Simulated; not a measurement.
# VWO6Sr2, PBE +U: a self-consistent calculation at fixed positions

Program: an electronic-structure code (development build), plane waves with its own PAW datasets. The cell is a known structure type with other elements put in, at an estimated volume. It was generated, and needn't be a real material.

## Input

Lengths are in Å, energies in eV and positions fractional. Keys for the starting density, mixing and convergence are left out.

```yaml
crystal:
  lattice:
    - [0.0, 3.92478129, 3.92478129]
    - [3.92478129, 0.0, 3.92478129]
    - [3.92478129, 3.92478129, 0.0]
  atoms:
    - { symbol: V, position: [0.5, 0.5, 0.5], spin: 2.0 }
    - { symbol: W, position: [0.0, 0.0, 0.0], spin: -1.0 }
    - { symbol: O, position: [0.725, 0.275, 0.275] }
    - { symbol: O, position: [0.275, 0.725, 0.275] }
    - { symbol: O, position: [0.275, 0.725, 0.725] }
    - { symbol: O, position: [0.725, 0.275, 0.725] }
    - { symbol: O, position: [0.275, 0.275, 0.725] }
    - { symbol: O, position: [0.725, 0.725, 0.275] }
    - { symbol: Sr, position: [0.25, 0.25, 0.25] }
    - { symbol: Sr, position: [0.75, 0.75, 0.75] }
kpoints:
  mp_grid: { grid: [4, 4, 4], shift: [0.0, 0.0, 0.0] }
magnetization:
  spin_polarized: true
scf:
  occupations: { method: cold, width: 0.2504 }
hamiltonian:
  pseudopotentials: { kind: paw }
  xc: pbe
  hubbard:
    projectors: all-electron-ortho-atomic
    sites:
      - { species: V, l: d, u_eff: 3.15 }
      - { species: O, l: p, u_eff: 4.18 }
    v: [{ species: [V, O], l: [d, p], v: 0.84, r_cut: 2.119 }]
basis:
  ecutwfc: 420
```

## Result

- Free energy: -23786.2100 eV per cell, -2378.6210 eV per atom (its zero depends on the PAW datasets)
- Energy extrapolated to zero smearing: -23786.2114 eV per cell
- Valence electrons: 83
- k-points at the start of the run: 8
- Spin: collinear
- Total spin moment of the cell: about -1.1 μB

Electrons near each atom are the smooth valence density's integral over a sphere (radii in Å: V 1.40, W 1.40, O 0.95, Sr 1.40). The spheres may overlap, only waves up to 11 Å⁻¹ are summed, and the values aren't ionic charges. The spin moments are the program's own, from other spheres that don't overlap.

| Atom | Electrons | Spin moment, μB |
|---|---|---|
| V 1 | 15.48 | 0.04 |
| W 2 | 12.28 | -0.59 |
| O 3 | 5.82 | -0.02 |
| O 4 | 5.82 | -0.02 |
| O 5 | 5.82 | -0.02 |
| O 6 | 5.82 | -0.02 |
| O 7 | 5.82 | -0.02 |
| O 8 | 5.82 | -0.02 |
| Sr 9 | 8.03 | 0.00 |
| Sr 10 | 8.03 | 0.00 |

Long-wave Fourier components of the smooth valence density, as its integral over the cell times exp(-iG·r), in electrons:

| h k l | d, Å | Re | Im |
|---|---|---|---|
| 0 1 0 | 4.532 | -5.19 | 0.00 |
| 1 0 0 | 4.532 | -5.19 | 0.00 |
| 1 1 1 | 4.532 | -5.19 | 0.00 |
| 0 0 1 | 4.532 | -5.19 | 0.00 |
| 1 1 0 | 3.925 | 17.5 | 0.00 |
| 0 1 1 | 3.925 | 17.5 | 0.00 |
| 1 0 1 | 3.925 | 17.5 | 0.00 |
| 1 -1 0 | 2.775 | 14.8 | 0.00 |
| 0 1 -1 | 2.775 | 14.8 | 0.00 |
| 1 0 -1 | 2.775 | 14.8 | 0.00 |
| 1 2 1 | 2.775 | 14.8 | 0.00 |
| 2 1 1 | 2.775 | 14.8 | 0.00 |
| 1 1 2 | 2.775 | 14.8 | 0.00 |
| 0 2 1 | 2.367 | -0.31 | 0.00 |

This state isn't known to be the ground state.
